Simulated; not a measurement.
# Ca3Zr3O9, PBE: a self-consistent calculation at fixed positions

Program: an electronic-structure code (development build), plane waves with its own PAW datasets. The cell is a slab in vacuum. It was generated, and needn't be a real material.

## Input

Lengths are in Å, energies in eV and positions fractional. Keys for the starting density, mixing and convergence are left out.

```yaml
crystal:
  lattice:
    - [3.939724, 0.0, 0.0]
    - [-0.022392, 3.991817, 0.0]
    - [0.0, 0.0, 27.96483556]
  atoms:
    - { symbol: Ca, position: [0.994601, 0.996506, 0.3245804] }
    - { symbol: Ca, position: [0.98175, 0.014748, 0.46529774] }
    - { symbol: Ca, position: [0.965072, 0.009405, 0.60788153] }
    - { symbol: Zr, position: [0.490454, 0.506455, 0.39537472] }
    - { symbol: Zr, position: [0.461549, 0.501526, 0.53703511] }
    - { symbol: Zr, position: [0.463328, 0.497667, 0.67552125] }
    - { symbol: O, position: [0.499246, 0.496987, 0.32320512] }
    - { symbol: O, position: [0.473383, 0.495604, 0.46408647] }
    - { symbol: O, position: [0.463591, 0.514029, 0.60713922] }
    - { symbol: O, position: [0.987839, 0.496095, 0.39382604] }
    - { symbol: O, position: [0.985891, 0.498716, 0.53555989] }
    - { symbol: O, position: [0.962305, 0.504765, 0.67679488] }
    - { symbol: O, position: [0.488704, 0.007582, 0.39505695] }
    - { symbol: O, position: [0.473046, 0.007295, 0.53582555] }
    - { symbol: O, position: [0.452791, 0.009789, 0.67663258] }
kpoints:
  mp_grid: { grid: [5, 5, 1], shift: [0.0, 0.5, 0.0] }
magnetization:
  spin_polarized: false
scf:
  occupations: { method: fermi_dirac }
hamiltonian:
  pseudopotentials: { kind: paw }
  xc: pbe
basis:
  ecutwfc: 420
efield:
  axis: 3
  dipole_correction: true
```

## Result

- Free energy: -23129.6645 eV per cell, -1541.9776 eV per atom (its zero depends on the PAW datasets)
- Energy extrapolated to zero smearing: -23129.6645 eV per cell
- Valence electrons: 120
- k-points at the start of the run: 13
- Spin: not polarised

Electrons near each atom are the smooth valence density's integral over a sphere (radii in Å: Ca 1.40, Zr 1.40, O 0.95). The spheres may overlap, only waves up to 11 Å⁻¹ are summed, and the values aren't ionic charges.

| Atom | Electrons |
|---|---|
| Ca 1 | 8.26 |
| Ca 2 | 8.32 |
| Ca 3 | 8.33 |
| Zr 4 | 11.28 |
| Zr 5 | 11.24 |
| Zr 6 | 11.03 |
| O 7 | 5.62 |
| O 8 | 5.83 |
| O 9 | 5.85 |
| O 10 | 5.83 |
| O 11 | 5.85 |
| O 12 | 5.81 |
| O 13 | 5.81 |
| O 14 | 5.81 |
| O 15 | 5.79 |

Long-wave Fourier components of the smooth valence density, as the integral over the cell of the density times exp(-iG·r), in electrons:

| h k l | d, Å | Re | Im |
|---|---|---|---|
| 0 0 1 | 27.965 | -87.8 | 4.35 |
| 0 0 2 | 13.982 | 20.9 | -2.38 |
| 0 0 3 | 9.322 | 23.6 | -3.71 |
| 0 0 4 | 6.991 | -20.1 | 5.38 |
| 0 0 5 | 5.593 | -6.29 | 1.99 |
| 0 0 6 | 4.661 | 16.5 | -13.1 |
| 0 0 7 | 3.995 | -1.73 | 18.3 |
| 0 1 0 | 3.992 | -18.4 | -1.25 |
| 0 1 1 | 3.952 | 13.6 | -3.05 |
| 0 1 -1 | 3.952 | 13.4 | 5.21 |
| 1 0 0 | 3.940 | -17.7 | -4.28 |
| 1 0 1 | 3.901 | 15.0 | -0.69 |
| 1 0 -1 | 3.901 | 11.0 | 7.10 |
| 0 1 2 | 3.838 | -3.12 | 1.51 |

This state isn't known to be the ground state.
